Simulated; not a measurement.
# Cl6Lu2, a composed functional: a self-consistent calculation at fixed positions

Program: an electronic-structure code (development build), plane waves with its own PAW datasets. The cell is a known structure type with other elements put in, at an estimated volume. It was generated, and needn't be a real material. It carries a charge of +2 e.

## Input

Lengths are in Å, energies in eV and positions fractional. Keys for the starting density, mixing and convergence are left out.

```yaml
crystal:
  lattice:
    - [3.795329, 0.0, 0.0]
    - [1.897665, -5.8755, 0.0]
    - [0.0, 0.0, -8.460918]
  atoms:
    - { symbol: Cl, position: [0.5864, 0.8272, 0.75] }
    - { symbol: Cl, position: [0.4136, 0.1728, 0.25] }
    - { symbol: Cl, position: [0.1479, 0.7042, 0.4335] }
    - { symbol: Cl, position: [0.8521, 0.2958, 0.9335] }
    - { symbol: Cl, position: [0.8521, 0.2958, 0.5665] }
    - { symbol: Cl, position: [0.1479, 0.7042, 0.0665] }
    - { symbol: Lu, position: [0.2432, 0.5136, 0.75] }
    - { symbol: Lu, position: [0.7568, 0.4864, 0.25] }
kpoints:
  mp_grid: { grid: [3, 2, 1], shift: [0, 0, 0] }
magnetization:
  spin_polarized: false
scf:
  occupations: { method: fermi_dirac }
hamiltonian:
  pseudopotentials: { kind: paw }
  xc: { preset: r2scan0, exx: 0.246 }
total_charge: 2
basis:
  ecutwfc: 500
```

## Result

The hybrid ran on the mesh above. Its free energy and density were then corrected to a 5×3×2 mesh, by adding the change that an r2SCAN run showed between the two meshes.

- Free energy: -36006.8287 eV per cell, -4500.8536 eV per atom (its zero depends on the PAW datasets)
- Valence electrons: 90
- k-points at the start of the run: 4
- Spin: not polarised

Electrons near each atom are the smooth valence density's integral over a sphere (radii in Å: Cl 1.28, Lu 1.40). The spheres may overlap, only waves up to 11 Å⁻¹ are summed, and the values aren't ionic charges.

| Atom | Electrons |
|---|---|
| Cl 1 | 6.05 |
| Cl 2 | 6.05 |
| Cl 3 | 6.09 |
| Cl 4 | 6.09 |
| Cl 5 | 6.09 |
| Cl 6 | 6.09 |
| Lu 7 | 22.56 |
| Lu 8 | 22.56 |

Long-wave Fourier components of the smooth valence density, as the integral over the cell of the density times exp(-iG·r), in electrons:

| h k l | d, Å | Re | Im |
|---|---|---|---|
| 0 1 0 | 5.875 | -44.8 | 0.00 |
| 0 1 1 | 4.826 | -4.71 | 0.00 |
| 0 1 -1 | 4.826 | 4.71 | 0.00 |
| 0 0 2 | 4.231 | -36.4 | 0.00 |
| 1 0 0 | 3.612 | 4.58 | 0.00 |
| 1 1 0 | 3.612 | 4.58 | 0.00 |
| 0 1 2 | 3.433 | 29.7 | 0.00 |
| 0 1 -2 | 3.433 | 29.7 | 0.00 |
| 1 0 1 | 3.322 | 26.7 | 0.00 |
| 1 0 -1 | 3.322 | -26.7 | 0.00 |
| 1 1 1 | 3.322 | -26.7 | 0.00 |
| 1 1 -1 | 3.322 | 26.7 | 0.00 |
| 0 2 0 | 2.938 | 18.7 | 0.00 |
| 0 2 1 | 2.775 | -2.09 | 0.00 |

This state isn't known to be the ground state.
